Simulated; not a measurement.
# Ba2Ce4Ni2O14K4H4, PBE: a self-consistent calculation at fixed positions

Program: an electronic-structure code (development build), plane waves with its own PAW datasets. The cell is a stack of two films. It was generated, and needn't be a real material.

## Input

Lengths are in Å, energies in eV and positions fractional. Keys for the starting density, mixing and convergence are left out.

```yaml
crystal:
  lattice:
    - [8.259365, 0.132735, -0.276467]
    - [-1.949697, 5.618899, 0.033795]
    - [-0.349382, -0.064523, 10.783382]
  atoms:
    - { symbol: Ba, position: [0.077915, 0.899873, 0.216061] }
    - { symbol: Ba, position: [0.42409, 0.053314, 0.498036] }
    - { symbol: Ce, position: [0.557676, 0.127665, 0.112172] }
    - { symbol: Ce, position: [0.893321, 0.292015, 0.382873] }
    - { symbol: Ce, position: [0.296159, 0.504337, 0.052238] }
    - { symbol: Ce, position: [0.629179, 0.674108, 0.317709] }
    - { symbol: Ni, position: [0.920921, 0.303763, 0.082408] }
    - { symbol: Ni, position: [0.261404, 0.473346, 0.352038] }
    - { symbol: O, position: [0.776784, 0.481819, 0.198197] }
    - { symbol: O, position: [0.107974, 0.646817, 0.477757] }
    - { symbol: O, position: [0.768814, 0.996564, 0.188775] }
    - { symbol: O, position: [0.092918, 0.148797, 0.476595] }
    - { symbol: O, position: [0.399731, 0.308543, 0.227076] }
    - { symbol: O, position: [0.737521, 0.484493, 0.505097] }
    - { symbol: O, position: [0.408492, 0.795332, 0.23252] }
    - { symbol: O, position: [0.734417, 0.965582, 0.508072] }
    - { symbol: O, position: [0.083924, 0.388078, 0.220154] }
    - { symbol: O, position: [0.425498, 0.563414, 0.497203] }
    - { symbol: K, position: [0.671568, 0.001202, 0.712236] }
    - { symbol: K, position: [0.051362, 0.986707, 0.879914] }
    - { symbol: K, position: [0.547623, 0.487662, 0.879718] }
    - { symbol: K, position: [0.162339, 0.502178, 0.689149] }
    - { symbol: H, position: [0.857503, 0.538879, 0.66314] }
    - { symbol: H, position: [0.862358, 0.428707, 0.836648] }
    - { symbol: H, position: [0.385078, 0.938884, 0.924621] }
    - { symbol: H, position: [0.346454, 0.036263, 0.743445] }
    - { symbol: O, position: [0.809593, 0.682818, 0.703725] }
    - { symbol: O, position: [0.89039, 0.290605, 0.887737] }
    - { symbol: O, position: [0.401954, 0.793312, 0.884323] }
    - { symbol: O, position: [0.324944, 0.183276, 0.699647] }
kpoints:
  mp_grid: { grid: [3, 3, 2], shift: [0.5, 0.5, 0.0] }
magnetization:
  spin_polarized: false
scf:
  occupations: { method: fermi_dirac }
  lower_state_search: "off"
hamiltonian:
  pseudopotentials: { kind: paw }
  xc: pbe
basis:
  ecutwfc: 420
```

## Result

- Free energy: -64050.9919 eV per cell, -2135.0331 eV per atom (its zero depends on the PAW datasets)
- Energy extrapolated to zero smearing: -64050.6112 eV per cell
- Valence electrons: 228
- k-points at the start of the run: 10
- Spin: not polarised

Electrons near each atom are the smooth valence density's integral over a sphere (radii in Å: Ba 1.40, Ce 1.40, Ni 1.38, O 0.95, K 1.40, H 0.66). The spheres may overlap, only waves up to 11 Å⁻¹ are summed, and the values aren't ionic charges.

| Atom | Electrons |
|---|---|
| Ba 1 | 7.35 |
| Ba 2 | 7.37 |
| Ce 3 | 9.47 |
| Ce 4 | 9.38 |
| Ce 5 | 9.38 |
| Ce 6 | 9.33 |
| Ni 7 | 17.70 |
| Ni 8 | 17.64 |
| O 9 | 5.60 |
| O 10 | 5.43 |
| O 11 | 5.64 |
| O 12 | 5.44 |
| O 13 | 5.60 |
| O 14 | 5.44 |
| O 15 | 5.62 |
| O 16 | 5.50 |
| O 17 | 5.69 |
| O 18 | 5.46 |
| K 19 | 7.95 |
| K 20 | 7.87 |
| K 21 | 7.92 |
| K 22 | 7.87 |
| H 23 | 0.71 |
| H 24 | 0.85 |
| H 25 | 0.95 |
| H 26 | 0.90 |
| O 27 | 5.56 |
| O 28 | 5.69 |
| O 29 | 5.75 |
| O 30 | 5.70 |

Long-wave Fourier components of the smooth valence density, as its integral over the cell times exp(-iG·r), in electrons:

| h k l | d, Å | Re | Im |
|---|---|---|---|
| 0 0 1 | 10.765 | -6.13 | -39.8 |
| 1 0 0 | 7.834 | 2.35 | -4.17 |
| 1 0 -1 | 6.543 | 10.5 | 11.4 |
| 1 0 1 | 6.145 | 1.05 | 3.63 |
| 0 1 0 | 5.649 | -28.2 | -24.4 |
| 1 -1 0 | 5.463 | -9.59 | 41.8 |
| 0 0 2 | 5.383 | -8.37 | 1.42 |
| 0 1 -1 | 5.024 | 18.1 | -33.0 |
| 0 1 1 | 4.981 | -6.46 | 4.98 |
| 1 -1 -1 | 4.944 | -33.0 | -5.35 |
| 1 -1 1 | 4.803 | 8.72 | 6.09 |
| 1 0 -2 | 4.579 | -11.1 | 4.81 |
| 1 0 2 | 4.306 | 20.9 | -3.63 |
| 1 1 0 | 4.024 | -1.12 | -4.24 |

This state isn't known to be the ground state.
